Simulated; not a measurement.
# O7FCd2Mo2, PBE: a self-consistent calculation at fixed positions

Program: an electronic-structure code (development build), plane waves with its own PAW datasets. The cell is a crystal's, with a point defect. It was generated, and needn't be a real material.

## Input

Lengths are in Å, energies in eV and positions fractional. Keys for the starting density, mixing and convergence are left out.

```yaml
crystal:
  lattice:
    - [-0.006366, 5.114253, 0.065882]
    - [5.082137, -0.006366, -0.054013]
    - [2.596339, 2.482646, -5.605516]
  atoms:
    - { symbol: O, position: [0.240985, 0.331785, 0.809968] }
    - { symbol: O, position: [0.098424, 0.206152, 0.310221] }
    - { symbol: O, position: [0.966811, 0.847083, 0.809895] }
    - { symbol: O, position: [0.607467, 0.48998, 0.298765] }
    - { symbol: O, position: [0.518275, 0.912969, 0.693003] }
    - { symbol: O, position: [0.662816, 0.049459, 0.187486] }
    - { symbol: O, position: [0.780101, 0.402346, 0.69398] }
    - { symbol: F, position: [0.158162, 0.770497, 0.184605] }
    - { symbol: Cd, position: [0.505341, 0.499139, 0.00399] }
    - { symbol: Cd, position: [0.243806, 0.755109, 0.504783] }
    - { symbol: Mo, position: [0.015141, 0.001741, 0.995037] }
    - { symbol: Mo, position: [0.756765, 0.255689, 0.497727] }
kpoints:
  mp_grid: { grid: [4, 4, 3], shift: [0.0, 0.0, 0.0] }
magnetization:
  spin_polarized: false
scf:
  occupations: { method: fermi_dirac }
  lower_state_search: "off"
hamiltonian:
  pseudopotentials: { kind: paw }
  xc: pbe
basis:
  ecutwfc: 420
```

## Result

- Free energy: -31200.1771 eV per cell, -2600.0148 eV per atom (its zero depends on the PAW datasets)
- Energy extrapolated to zero smearing: -31200.1093 eV per cell
- Valence electrons: 117
- k-points at the start of the run: 26
- Spin: not polarised

Electrons near each atom are the smooth valence density's integral over a sphere (radii in Å: O 0.95, F 0.96, Cd 1.40, Mo 1.40). The spheres may overlap, only waves up to 11 Å⁻¹ are summed, and the values aren't ionic charges.

| Atom | Electrons |
|---|---|
| O 1 | 5.79 |
| O 2 | 5.72 |
| O 3 | 5.74 |
| O 4 | 5.74 |
| O 5 | 5.73 |
| O 6 | 5.66 |
| O 7 | 5.74 |
| F 8 | 6.88 |
| Cd 9 | 18.69 |
| Cd 10 | 18.61 |
| Mo 11 | 14.39 |
| Mo 12 | 14.10 |

Long-wave Fourier components of the smooth valence density, as its integral over the cell times exp(-iG·r), in electrons:

| h k l | d, Å | Re | Im |
|---|---|---|---|
| 0 0 1 | 5.609 | 1.19 | -0.50 |
| 1 0 0 | 4.698 | -3.12 | -5.31 |
| 0 1 1 | 4.666 | -4.02 | -2.90 |
| 1 0 1 | 4.608 | -4.91 | 3.26 |
| 0 1 0 | 4.593 | -3.33 | 4.42 |
| 1 -1 0 | 3.608 | -0.33 | -4.17 |
| 1 1 1 | 3.600 | 0.62 | -1.02 |
| 1 -1 -1 | 3.081 | 42.1 | -1.07 |
| 1 0 -1 | 3.056 | -2.68 | 1.47 |
| 0 1 2 | 3.042 | 0.29 | 2.77 |
| 1 1 0 | 3.034 | 43.7 | -1.68 |
| 1 1 2 | 3.026 | 42.1 | -3.70 |
| 1 -1 1 | 2.990 | 41.7 | -0.47 |
| 1 0 2 | 2.982 | -1.63 | -0.68 |

This state isn't known to be the ground state.
